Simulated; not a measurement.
# Ge2EuRh2, revPBE: a self-consistent calculation at fixed positions

Program: an electronic-structure code (development build), plane waves with its own PAW datasets. The cell is a crystal's, with a point defect. It was generated, and needn't be a real material.

## Input

Lengths are in Å, energies in eV and positions fractional. Keys for the starting density, mixing and convergence are left out.

```yaml
crystal:
  lattice:
    - [-0.093937, 4.16699, 0.117427]
    - [4.177897, -0.093937, 0.021233]
    - [2.016776, 1.897141, -4.84511]
  atoms:
    - { symbol: Ge, position: [0.324499, 0.375663, 0.228452] }
    - { symbol: Ge, position: [0.613864, 0.589993, 0.765588] }
    - { symbol: Eu, position: [0.005356, 0.034243, 0.029376] }
    - { symbol: Rh, position: [0.776923, 0.296726, 0.550874] }
    - { symbol: Rh, position: [0.313338, 0.850957, 0.496688] }
kpoints:
  mp_grid: { grid: [5, 5, 4], shift: [0.0, 0.0, 0.0] }
magnetization:
  spin_polarized: false
scf:
  occupations: { method: gaussian, width: 0.1098 }
  lower_state_search: "off"
hamiltonian:
  pseudopotentials: { kind: paw }
  xc: revpbe
basis:
  ecutwfc: 420
```

## Result

- Free energy: -30182.1027 eV per cell, -6036.4205 eV per atom (its zero depends on the PAW datasets)
- Energy extrapolated to zero smearing: -30182.0431 eV per cell
- Valence electrons: 79
- k-points at the start of the run: 51
- Spin: not polarised

Electrons near each atom are the smooth valence density's integral over a sphere (radii in Å: Ge 1.40, Eu 1.40, Rh 1.40). The spheres may overlap, only waves up to 11 Å⁻¹ are summed, and the values aren't ionic charges.

| Atom | Electrons |
|---|---|
| Ge 1 | 13.69 |
| Ge 2 | 14.13 |
| Eu 3 | 14.86 |
| Rh 4 | 16.75 |
| Rh 5 | 16.57 |

Long-wave Fourier components of the smooth valence density, as its integral over the cell times exp(-iG·r), in electrons:

| h k l | d, Å | Re | Im |
|---|---|---|---|
| 0 0 1 | 4.908 | -11.8 | 1.77 |
| 1 0 0 | 3.910 | -4.36 | -2.21 |
| 0 1 0 | 3.858 | -1.74 | -6.33 |
| 0 1 1 | 3.825 | -4.67 | -6.52 |
| 1 0 1 | 3.753 | -8.21 | -5.82 |
| 1 -1 0 | 3.016 | 7.08 | -0.54 |
| 1 1 1 | 2.881 | 13.3 | 18.2 |
| 1 0 -1 | 2.646 | 26.3 | 2.74 |
| 1 -1 -1 | 2.607 | 23.3 | 8.97 |
| 0 1 -1 | 2.591 | 11.6 | 2.53 |
| 0 1 2 | 2.560 | 15.2 | -0.73 |
| 1 1 0 | 2.538 | 20.4 | -14.1 |
| 1 -1 1 | 2.533 | 31.8 | 1.19 |
| 1 0 2 | 2.503 | 17.6 | -3.74 |

This state isn't known to be the ground state.
